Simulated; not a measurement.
# Bi6Ni2Ru2, PBE: a self-consistent calculation at fixed positions

Program: an electronic-structure code (development build), plane waves with its own PAW datasets. The cell is a known structure type with other elements put in, then strained and with its atoms displaced. It was generated, and needn't be a real material.

## Input

Lengths are in Å, energies in eV and positions fractional. Keys for the starting density, mixing and convergence are left out.

```yaml
crystal:
  lattice:
    - [-0.009073, 3.785157, -0.043778]
    - [6.741918, -1.908535, 0.107972]
    - [3.016784, 0.096074, -9.056195]
  atoms:
    - { symbol: Bi, position: [0.342559, 0.743369, 0.995616] }
    - { symbol: Bi, position: [0.649342, 0.257126, 0.996049] }
    - { symbol: Bi, position: [0.374677, 0.722159, 0.376617] }
    - { symbol: Bi, position: [0.61683, 0.265472, 0.633226] }
    - { symbol: Bi, position: [0.11626, 0.196841, 0.333529] }
    - { symbol: Bi, position: [0.896555, 0.786697, 0.686102] }
    - { symbol: Ni, position: [0.045786, 0.07066, 0.846203] }
    - { symbol: Ni, position: [0.959842, 0.931863, 0.136427] }
    - { symbol: Ru, position: [0.233753, 0.477824, 0.765477] }
    - { symbol: Ru, position: [0.749202, 0.518797, 0.232504] }
kpoints:
  mp_grid: { grid: [5, 3, 2], shift: [0.0, 0.5, 0.5] }
magnetization:
  spin_polarized: false
scf:
  occupations: { method: fermi_dirac }
  lower_state_search: "off"
hamiltonian:
  pseudopotentials: { kind: paw }
  xc: pbe
basis:
  ecutwfc: 420
```

## Result

- Free energy: -97814.3265 eV per cell, -9781.4326 eV per atom (its zero depends on the PAW datasets)
- Energy extrapolated to zero smearing: -97814.1855 eV per cell
- Valence electrons: 158
- k-points at the start of the run: 15
- Spin: not polarised

Electrons near each atom are the smooth valence density's integral over a sphere (radii in Å: Bi 1.40, Ni 1.38, Ru 1.40). The spheres may overlap, only waves up to 11 Å⁻¹ are summed, and the values aren't ionic charges.

| Atom | Electrons |
|---|---|
| Bi 1 | 12.80 |
| Bi 2 | 12.79 |
| Bi 3 | 12.76 |
| Bi 4 | 12.82 |
| Bi 5 | 12.81 |
| Bi 6 | 12.87 |
| Ni 7 | 17.61 |
| Ni 8 | 17.50 |
| Ru 9 | 15.10 |
| Ru 10 | 15.01 |

Long-wave Fourier components of the smooth valence density, as its integral over the cell times exp(-iG·r), in electrons:

| h k l | d, Å | Re | Im |
|---|---|---|---|
| 0 0 1 | 9.092 | 20.6 | 3.25 |
| 0 1 0 | 6.419 | 4.79 | -0.31 |
| 0 1 1 | 6.208 | 24.9 | 1.78 |
| 0 1 -1 | 4.623 | 2.65 | 0.45 |
| 0 0 2 | 4.546 | -24.9 | 1.64 |
| 0 1 2 | 4.393 | 21.4 | 0.66 |
| 1 -1 0 | 3.642 | 20.4 | -1.91 |
| 1 0 0 | 3.619 | 19.7 | -1.67 |
| 1 0 1 | 3.494 | 18.3 | 3.33 |
| 1 -1 -1 | 3.458 | 9.63 | -0.16 |
| 0 2 1 | 3.365 | 14.3 | 0.94 |
| 1 -1 1 | 3.308 | -1.56 | -2.24 |
| 0 1 -2 | 3.271 | 2.27 | 1.02 |
| 1 0 -1 | 3.244 | 1.24 | -0.72 |

This state isn't known to be the ground state.
